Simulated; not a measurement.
# Pt2Si2Nd, r2SCAN: a self-consistent calculation at fixed positions

Program: an electronic-structure code (development build), plane waves with its own PAW datasets. The cell is a crystal's, with a point defect. It was generated, and needn't be a real material.

## Input

Lengths are in Å, energies in eV and positions fractional. Keys for the starting density, mixing and convergence are left out.

```yaml
crystal:
  lattice:
    - [-0.016367, 4.279573, 0.00086]
    - [4.302866, -0.016367, 0.000933]
    - [2.142172, 2.13061, -4.956158]
  atoms:
    - { symbol: Pt, position: [0.745667, 0.247075, 0.502377] }
    - { symbol: Si, position: [0.248119, 0.751401, 0.496249] }
    - { symbol: Pt, position: [0.373705, 0.359312, 0.251068] }
    - { symbol: Si, position: [0.616528, 0.633075, 0.746627] }
    - { symbol: Nd, position: [0.996052, 0.000229, 0.998233] }
kpoints:
  mp_grid: { grid: [5, 5, 4], shift: [0.0, 0.0, 0.5] }
magnetization:
  spin_polarized: false
scf:
  occupations: { method: fermi_dirac }
  lower_state_search: standard
hamiltonian:
  pseudopotentials: { kind: paw }
  xc: r2scan
basis:
  ecutwfc: 500
```

## Result

- Free energy: -33698.0096 eV per cell, -6739.6019 eV per atom (its zero depends on the PAW datasets)
- Energy extrapolated to zero smearing: -33697.8118 eV per cell
- Valence electrons: 58
- k-points at the start of the run: 50
- Spin: not polarised

Electrons near each atom are the smooth valence density's integral over a sphere (radii in Å: Pt 1.40, Si 1.40, Nd 1.40). The spheres may overlap, only waves up to 11 Å⁻¹ are summed, and the values aren't ionic charges.

| Atom | Electrons |
|---|---|
| Pt 1 | 17.32 |
| Si 2 | 3.53 |
| Pt 3 | 17.38 |
| Si 4 | 3.63 |
| Nd 5 | 11.47 |

Long-wave Fourier components of the smooth valence density, as the integral over the cell of the density times exp(-iG·r), in electrons:

| h k l | d, Å | Re | Im |
|---|---|---|---|
| 0 0 1 | 4.957 | -7.26 | -12.0 |
| 0 1 0 | 3.948 | -0.81 | -20.4 |
| 0 1 1 | 3.946 | -3.02 | 18.7 |
| 1 0 0 | 3.930 | -2.48 | 3.42 |
| 1 0 1 | 3.929 | -1.96 | -3.16 |
| 1 -1 0 | 3.046 | 6.50 | -0.83 |
| 1 1 1 | 3.023 | 6.43 | 0.99 |
| 0 1 -1 | 2.621 | 12.9 | 3.19 |
| 0 1 2 | 2.620 | 11.7 | -1.91 |
| 1 0 -1 | 2.616 | 13.0 | -14.8 |
| 1 0 2 | 2.615 | 12.6 | 15.3 |
| 1 -1 1 | 2.595 | 14.3 | -8.54 |
| 1 -1 -1 | 2.595 | 16.1 | 9.00 |
| 1 1 0 | 2.582 | 14.1 | 9.19 |

This state isn't known to be the ground state. Spin polarisation was switched off, and a magnetic state may lie much lower.
